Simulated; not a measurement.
# EuGa2, r2SCAN +U: a self-consistent calculation at fixed positions

Program: an electronic-structure code (development build), plane waves with its own PAW datasets. The cell is a known structure type with other elements put in, then strained and with its atoms displaced. It was generated, and needn't be a real material.

## Input

Lengths are in Å, energies in eV and positions fractional. Keys for the starting density, mixing and convergence are left out.

```yaml
crystal:
  lattice:
    - [4.440152, 0.081752, 0.059867]
    - [-2.149276, 3.80042, 0.032653]
    - [0.057626, 0.069563, 4.193533]
  atoms:
    - { symbol: Eu, position: [0.025111, 0.033755, 0.983024] }
    - { symbol: Ga, position: [0.339081, 0.670395, 0.508385] }
    - { symbol: Ga, position: [0.628118, 0.326678, 0.512751] }
kpoints:
  mp_grid: { grid: [5, 5, 4], shift: [0.0, 0.5, 0.0] }
magnetization:
  spin_polarized: true
scf:
  occupations: { method: fermi_dirac }
hamiltonian:
  pseudopotentials: { kind: paw }
  xc: r2scan
  hubbard:
    projectors: all-electron-ortho-atomic
    sites: [{ species: Eu, l: f, u_eff: 6.76 }]
basis:
  ecutwfc: 500
```

## Result

- Free energy: -16362.0500 eV per cell, -5454.0167 eV per atom (its zero depends on the PAW datasets)
- Energy extrapolated to zero smearing: -16362.0267 eV per cell
- Valence electrons: 43
- k-points at the start of the run: 51
- Spin: collinear
- Total spin moment of the cell: about 7.3 μB

Electrons near each atom are the smooth valence density's integral over a sphere (radii in Å: Eu 1.40, Ga 1.40). The spheres may overlap, only waves up to 11 Å⁻¹ are summed, and the values aren't ionic charges. The spin moments are the program's own, from other spheres that don't overlap.

| Atom | Electrons | Spin moment, μB |
|---|---|---|
| Eu 1 | 14.86 | 6.95 |
| Ga 2 | 12.15 | 0.00 |
| Ga 3 | 12.15 | 0.00 |

Eigenvalues of the Hubbard occupation matrices (spin up; spin down):

- Eu 1 4f: 0.99 0.99 0.99 0.99 0.99 0.99 1.00; 0.00 0.00 0.00 0.00 0.00 0.00 0.00

Long-wave Fourier components of the smooth valence density, as its integral over the cell times exp(-iG·r), in electrons:

| h k l | d, Å | Re | Im |
|---|---|---|---|
| 0 0 1 | 4.191 | -8.85 | 2.74 |
| 1 0 0 | 3.903 | -0.99 | -3.18 |
| 0 1 0 | 3.838 | 1.75 | -2.57 |
| 1 -1 0 | 3.782 | 3.36 | -0.15 |
| 1 0 1 | 2.914 | 20.3 | -0.08 |
| 0 1 1 | 2.877 | 18.0 | -1.48 |
| 1 -1 1 | 2.817 | 16.5 | 1.68 |
| 1 0 -1 | 2.801 | 19.7 | -0.53 |
| 1 -1 -1 | 2.799 | 16.0 | 0.62 |
| 0 1 -1 | 2.786 | 16.7 | -2.24 |
| 1 1 0 | 2.252 | 21.5 | -0.95 |
| 2 -1 0 | 2.218 | 21.2 | 2.09 |
| 1 -2 0 | 2.183 | 21.3 | 3.06 |
| 0 0 2 | 2.095 | 20.7 | -0.54 |

This state isn't known to be the ground state.
